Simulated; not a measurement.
# Pb4O2F2Br2, r2SCAN: a self-consistent calculation at fixed positions

Program: an electronic-structure code (development build), plane waves with its own PAW datasets. The cell is a known structure type with other elements put in, at an estimated volume. It was generated, and needn't be a real material.

## Input

Lengths are in Å, energies in eV and positions fractional. Keys for the starting density, mixing and convergence are left out.

```yaml
crystal:
  lattice:
    - [-5.83946, 0.0, 0.0]
    - [0.0, -5.83946, 0.0]
    - [0.0, 2.91973, 6.40085]
  atoms:
    - { symbol: Pb, position: [0.7806, 0.89638, 0.29276] }
    - { symbol: Pb, position: [0.2194, 0.39638, 0.29276] }
    - { symbol: Pb, position: [0.7806, 0.60362, 0.70724] }
    - { symbol: Pb, position: [0.2194, 0.10362, 0.70724] }
    - { symbol: O, position: [0.0, 0.25, 0.5] }
    - { symbol: O, position: [0.0, 0.75, 0.5] }
    - { symbol: F, position: [0.5, 0.25, 0.5] }
    - { symbol: F, position: [0.5, 0.75, 0.5] }
    - { symbol: Br, position: [0.7803, 0.25, 0.0] }
    - { symbol: Br, position: [0.2197, 0.75, 0.0] }
kpoints:
  mp_grid: { grid: [3, 4, 3], shift: [0.0, 0.0, 0.5] }
magnetization:
  spin_polarized: false
scf:
  occupations: { method: gaussian, width: 0.1091 }
  lower_state_search: "off"
hamiltonian:
  pseudopotentials: { kind: paw }
  xc: r2scan
basis:
  ecutwfc: 500
```

## Result

- Free energy: -56031.5769 eV per cell, -5603.1577 eV per atom (its zero depends on the PAW datasets)
- Energy extrapolated to zero smearing: -56031.5769 eV per cell
- Valence electrons: 96
- k-points at the start of the run: 14
- Spin: not polarised

Electrons near each atom are the smooth valence density's integral over a sphere (radii in Å: Pb 1.40, O 0.95, F 0.96, Br 1.40). The spheres may overlap, only waves up to 11 Å⁻¹ are summed, and the values aren't ionic charges.

| Atom | Electrons |
|---|---|
| Pb 1 | 11.82 |
| Pb 2 | 11.82 |
| Pb 3 | 11.82 |
| Pb 4 | 11.82 |
| O 5 | 5.64 |
| O 6 | 5.64 |
| F 7 | 6.70 |
| F 8 | 6.70 |
| Br 9 | 6.09 |
| Br 10 | 6.09 |

Long-wave Fourier components of the smooth valence density, as its integral over the cell times exp(-iG·r), in electrons:

| h k l | d, Å | Re | Im |
|---|---|---|---|
| 0 0 1 | 6.401 | -25.6 | 0.00 |
| 1 0 0 | 5.840 | 8.83 | 0.00 |
| 1 0 1 | 4.314 | 1.66 | 0.00 |
| 1 0 -1 | 4.314 | 1.66 | 0.00 |
| 1 1 0 | 3.930 | -13.9 | 0.00 |
| 1 1 -1 | 3.930 | -13.9 | 0.00 |
| 1 -1 0 | 3.930 | 13.9 | 0.00 |
| 1 -1 1 | 3.930 | 13.9 | 0.00 |
| 0 0 2 | 3.200 | -0.08 | 0.00 |
| 1 1 1 | 2.967 | 32.3 | 0.00 |
| 1 1 -2 | 2.967 | 32.3 | 0.00 |
| 1 -1 2 | 2.967 | -32.3 | 0.00 |
| 1 -1 -1 | 2.967 | -32.3 | 0.00 |
| 0 2 -1 | 2.920 | -14.7 | 0.00 |

This state isn't known to be the ground state.
